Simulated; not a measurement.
# OsSr2H6, r2SCAN: a self-consistent calculation at fixed positions

Program: an electronic-structure code (development build), plane waves with its own PAW datasets. The cell is a known structure type with other elements put in, at an estimated volume. It was generated, and needn't be a real material.

## Input

Lengths are in Å, energies in eV and positions fractional. Keys for the starting density, mixing and convergence are left out.

```yaml
crystal:
  lattice:
    - [0.0, 3.778939, 3.778939]
    - [3.778939, 0.0, 3.778939]
    - [3.778939, 3.778939, 0.0]
  atoms:
    - { symbol: Os, position: [0.0, 0.0, 0.0] }
    - { symbol: Sr, position: [0.25, 0.25, 0.25] }
    - { symbol: Sr, position: [0.75, 0.75, 0.75] }
    - { symbol: H, position: [0.777, 0.223, 0.223] }
    - { symbol: H, position: [0.223, 0.777, 0.223] }
    - { symbol: H, position: [0.223, 0.777, 0.777] }
    - { symbol: H, position: [0.777, 0.223, 0.777] }
    - { symbol: H, position: [0.223, 0.223, 0.777] }
    - { symbol: H, position: [0.777, 0.777, 0.223] }
kpoints:
  mp_grid: { grid: [4, 4, 4], shift: [0.0, 0.0, 0.0] }
magnetization:
  spin_polarized: false
scf:
  occupations: { method: fermi_dirac, width: 0.0533 }
  lower_state_search: "off"
hamiltonian:
  pseudopotentials: { kind: paw }
  xc: r2scan
basis:
  ecutwfc: 500
```

## Result

- Free energy: -18609.6726 eV per cell, -2067.7414 eV per atom (its zero depends on the PAW datasets)
- Energy extrapolated to zero smearing: -18609.6726 eV per cell
- Valence electrons: 42
- k-points at the start of the run: 8
- Spin: not polarised

Electrons near each atom are the smooth valence density's integral over a sphere (radii in Å: Os 1.40, Sr 1.40, H 0.66). The spheres may overlap, only waves up to 11 Å⁻¹ are summed, and the values aren't ionic charges.

| Atom | Electrons |
|---|---|
| Os 1 | 15.51 |
| Sr 2 | 8.04 |
| Sr 3 | 8.04 |
| H 4 | 0.73 |
| H 5 | 0.73 |
| H 6 | 0.73 |
| H 7 | 0.73 |
| H 8 | 0.73 |
| H 9 | 0.73 |

Long-wave Fourier components of the smooth valence density, as its integral over the cell times exp(-iG·r), in electrons:

| h k l | d, Å | Re | Im |
|---|---|---|---|
| 0 1 0 | 4.364 | 13.2 | 0.00 |
| 1 0 0 | 4.364 | 13.2 | 0.00 |
| 0 0 1 | 4.364 | 13.2 | 0.00 |
| 1 1 1 | 4.364 | 13.2 | 0.00 |
| 1 1 0 | 3.779 | 1.19 | 0.00 |
| 0 1 1 | 3.779 | 1.19 | 0.00 |
| 1 0 1 | 3.779 | 1.19 | 0.00 |
| 1 -1 0 | 2.672 | 14.7 | 0.00 |
| 0 1 -1 | 2.672 | 14.7 | 0.00 |
| 1 0 -1 | 2.672 | 14.7 | 0.00 |
| 1 2 1 | 2.672 | 14.7 | 0.00 |
| 2 1 1 | 2.672 | 14.7 | 0.00 |
| 1 1 2 | 2.672 | 14.7 | 0.00 |
| 1 2 0 | 2.279 | 6.05 | 0.00 |

This state isn't known to be the ground state.
